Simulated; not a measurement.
# F3TiLa, a composed functional: a self-consistent calculation at fixed positions

Program: an electronic-structure code (development build), plane waves with its own PAW datasets. The cell is a known structure type with other elements put in, then strained and with its atoms displaced. It was generated, and needn't be a real material.

## Input

Lengths are in Å, energies in eV and positions fractional. Keys for the starting density, mixing and convergence are left out.

```yaml
crystal:
  lattice:
    - [3.841228, 0.076982, 0.12369]
    - [0.076982, 4.110481, -0.124971]
    - [0.12369, -0.124971, 4.036924]
  atoms:
    - { symbol: F, position: [0.538583, 0.49183, 0.965684] }
    - { symbol: F, position: [0.991832, 0.525714, 0.531817] }
    - { symbol: F, position: [0.450783, 0.013942, 0.542262] }
    - { symbol: Ti, position: [0.496183, 0.477926, 0.484385], spin: 1.0 }
    - { symbol: La, position: [0.047658, 0.982218, 0.022877] }
kpoints:
  mp_grid: { grid: [3, 3, 3], shift: [0, 0, 0] }
magnetization:
  spin_polarized: true
scf:
  occupations: { method: fermi_dirac }
hamiltonian:
  pseudopotentials: { kind: paw }
  xc:
    exchange: pbe
    correlation: pbe
    exx: { coeff: 0.231, omega: 0.288 }
basis:
  ecutwfc: 420
```

## Result

The hybrid ran on the mesh above. Its free energy and density were then corrected to a 5×5×5 mesh, by adding the change that a PBE run showed between the two meshes.

- Free energy: -11180.3242 eV per cell, -2236.0648 eV per atom (its zero depends on the PAW datasets)
- Valence electrons: 44
- k-points at the start of the run: 14
- Spin: collinear
- Total spin moment of the cell: about 3.2 μB

Electrons near each atom are the smooth valence density's integral over a sphere (radii in Å: F 0.96, Ti 1.40, La 1.40). The spheres may overlap, only waves up to 11 Å⁻¹ are summed, and the values aren't ionic charges. The spin moments are the program's own, from other spheres that don't overlap.

| Atom | Electrons | Spin moment, μB |
|---|---|---|
| F 1 | 6.82 | 0.06 |
| F 2 | 6.86 | 0.07 |
| F 3 | 6.83 | 0.05 |
| Ti 4 | 11.94 | 1.33 |
| La 5 | 8.32 | 0.25 |

Long-wave Fourier components of the smooth valence density, as its integral over the cell times exp(-iG·r), in electrons:

| h k l | d, Å | Re | Im |
|---|---|---|---|
| 0 1 0 | 4.102 | -8.90 | -0.48 |
| 0 0 1 | 4.025 | -8.79 | 2.30 |
| 1 0 0 | 3.833 | -8.92 | -1.96 |
| 0 1 -1 | 2.968 | 6.09 | 1.48 |
| 1 0 1 | 2.870 | 5.18 | 0.48 |
| 1 1 0 | 2.861 | 5.43 | -1.08 |
| 0 1 1 | 2.786 | 5.27 | 0.12 |
| 1 -1 0 | 2.744 | 5.00 | -6.79 |
| 1 0 -1 | 2.690 | 4.70 | 2.77 |
| 1 -1 1 | 2.367 | 10.0 | -0.81 |
| 1 1 1 | 2.336 | 10.1 | -3.82 |
| 1 1 -1 | 2.327 | 9.22 | 0.28 |
| 1 -1 -1 | 2.179 | 7.67 | 2.97 |
| 0 2 0 | 2.051 | 18.6 | 0.12 |

This state isn't known to be the ground state.
